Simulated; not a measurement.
# KSe4P3, r2SCAN: a self-consistent calculation at fixed positions

Program: an electronic-structure code (development build), plane waves with its own PAW datasets. The cell is a known structure type with other elements put in, then strained and with its atoms displaced. It was generated, and needn't be a real material.

## Input

Lengths are in Å, energies in eV and positions fractional. Keys for the starting density, mixing and convergence are left out.

```yaml
crystal:
  lattice:
    - [4.21355, -0.000497, 0.001241]
    - [-2.107205, 3.693904, -0.010904]
    - [-2.103557, 1.199298, 11.664532]
  atoms:
    - { symbol: K, position: [0.505306, 0.505054, 0.501045] }
    - { symbol: Se, position: [0.091507, 0.91771, 0.27041] }
    - { symbol: Se, position: [0.906342, 0.084428, 0.7323] }
    - { symbol: Se, position: [0.31116, 0.698265, 0.909323] }
    - { symbol: Se, position: [0.690133, 0.299813, 0.092575] }
    - { symbol: P, position: [0.234151, 0.773296, 0.688908] }
    - { symbol: P, position: [0.773186, 0.222962, 0.31503] }
    - { symbol: P, position: [0.004504, 0.007188, 0.999234] }
kpoints:
  mp_grid: { grid: [5, 5, 2], shift: [0.0, 0.0, 0.5] }
magnetization:
  spin_polarized: false
scf:
  occupations: { method: fermi_dirac, width: 0.0824 }
  lower_state_search: "off"
hamiltonian:
  pseudopotentials: { kind: paw }
  xc: r2scan
basis:
  ecutwfc: 500
```

## Result

- Free energy: -25729.7018 eV per cell, -3216.2127 eV per atom (its zero depends on the PAW datasets)
- Energy extrapolated to zero smearing: -25729.6638 eV per cell
- Valence electrons: 88
- k-points at the start of the run: 25
- Spin: not polarised

Electrons near each atom are the smooth valence density's integral over a sphere (radii in Å: K 1.40, Se 1.40, P 1.39). The spheres may overlap, only waves up to 11 Å⁻¹ are summed, and the values aren't ionic charges.

| Atom | Electrons |
|---|---|
| K 1 | 7.86 |
| Se 2 | 15.04 |
| Se 3 | 15.05 |
| Se 4 | 14.95 |
| Se 5 | 14.93 |
| P 6 | 4.39 |
| P 7 | 4.38 |
| P 8 | 4.17 |

Long-wave Fourier components of the smooth valence density, as its integral over the cell times exp(-iG·r), in electrons:

| h k l | d, Å | Re | Im |
|---|---|---|---|
| 0 0 1 | 11.668 | 14.9 | 0.00 |
| 0 0 2 | 5.834 | -10.2 | 0.40 |
| 0 0 3 | 3.889 | 6.28 | -0.19 |
| 0 1 0 | 3.675 | 10.8 | -0.10 |
| 1 -1 -1 | 3.639 | 10.3 | 0.45 |
| 1 0 0 | 3.639 | 8.48 | 0.30 |
| 0 1 1 | 3.610 | -5.84 | -0.46 |
| 1 -1 0 | 3.585 | -4.05 | 0.53 |
| 1 0 -1 | 3.584 | -5.37 | -0.05 |
| 0 1 -1 | 3.410 | 3.23 | -0.10 |
| 1 0 1 | 3.374 | 0.78 | -0.42 |
| 1 -1 -2 | 3.373 | 2.64 | -0.42 |
| 0 1 2 | 3.259 | -45.6 | 0.80 |
| 1 -1 1 | 3.248 | -44.9 | 0.21 |

This state isn't known to be the ground state.
